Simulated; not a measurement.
# BaHCaGa, a composed functional: a self-consistent calculation at fixed positions

Program: an electronic-structure code (development build), plane waves with its own PAW datasets. The cell is a known structure type with other elements put in, at an estimated volume. It was generated, and needn't be a real material.

## Input

Lengths are in Å, energies in eV and positions fractional. Keys for the starting density, mixing and convergence are left out.

```yaml
crystal:
  lattice:
    - [4.513244, 0.0, 0.0]
    - [-2.256622, 3.908585, 0.0]
    - [0.0, 0.0, 5.529733]
  atoms:
    - { symbol: Ba, position: [0.0, 0.0, 0.0] }
    - { symbol: H, position: [0.6667, 0.3333, 0.8759] }
    - { symbol: Ca, position: [0.3333, 0.6667, 0.4555] }
    - { symbol: Ga, position: [0.6667, 0.3333, 0.5423] }
kpoints:
  mp_grid: { grid: [5, 5, 3], shift: [0.0, 0.0, 0.0] }
magnetization:
  spin_polarized: false
scf:
  occupations: { method: fermi_dirac }
  lower_state_search: "off"
hamiltonian:
  pseudopotentials: { kind: paw }
  xc: { exchange: { pbe: 0.63, b88: 0.37 }, correlation: pbe }
basis:
  ecutwfc: 420
```

## Result

- Free energy: -11578.9175 eV per cell, -2894.7294 eV per atom (its zero depends on the PAW datasets)
- Energy extrapolated to zero smearing: -11578.8565 eV per cell
- Valence electrons: 34
- k-points at the start of the run: 24
- Spin: not polarised

Electrons near each atom are the smooth valence density's integral over a sphere (radii in Å: Ba 1.40, H 0.66, Ca 1.40, Ga 1.40). The spheres may overlap, only waves up to 11 Å⁻¹ are summed, and the values aren't ionic charges.

| Atom | Electrons |
|---|---|
| Ba 1 | 7.39 |
| H 2 | 0.62 |
| Ca 3 | 8.67 |
| Ga 4 | 12.14 |

Long-wave Fourier components of the smooth valence density, as its integral over the cell times exp(-iG·r), in electrons:

| h k l | d, Å | Re | Im |
|---|---|---|---|
| 0 0 1 | 5.530 | -11.4 | 1.49 |
| 0 1 0 | 3.909 | -3.85 | -3.91 |
| 1 0 0 | 3.909 | -3.85 | 3.91 |
| 1 -1 0 | 3.909 | -3.86 | -3.91 |
| 0 1 1 | 3.192 | 14.8 | 1.81 |
| 0 1 -1 | 3.192 | 6.91 | 3.12 |
| 1 0 1 | 3.192 | 6.91 | -3.12 |
| 1 0 -1 | 3.192 | 14.8 | -1.81 |
| 1 -1 1 | 3.192 | 14.8 | 1.81 |
| 1 -1 -1 | 3.192 | 6.92 | 3.12 |
| 0 0 2 | 2.765 | 15.0 | -0.88 |
| 0 1 2 | 2.257 | -8.22 | -2.06 |
| 0 1 -2 | 2.257 | 1.43 | -2.97 |
| 1 0 2 | 2.257 | 1.43 | 2.97 |

This state isn't known to be the ground state.
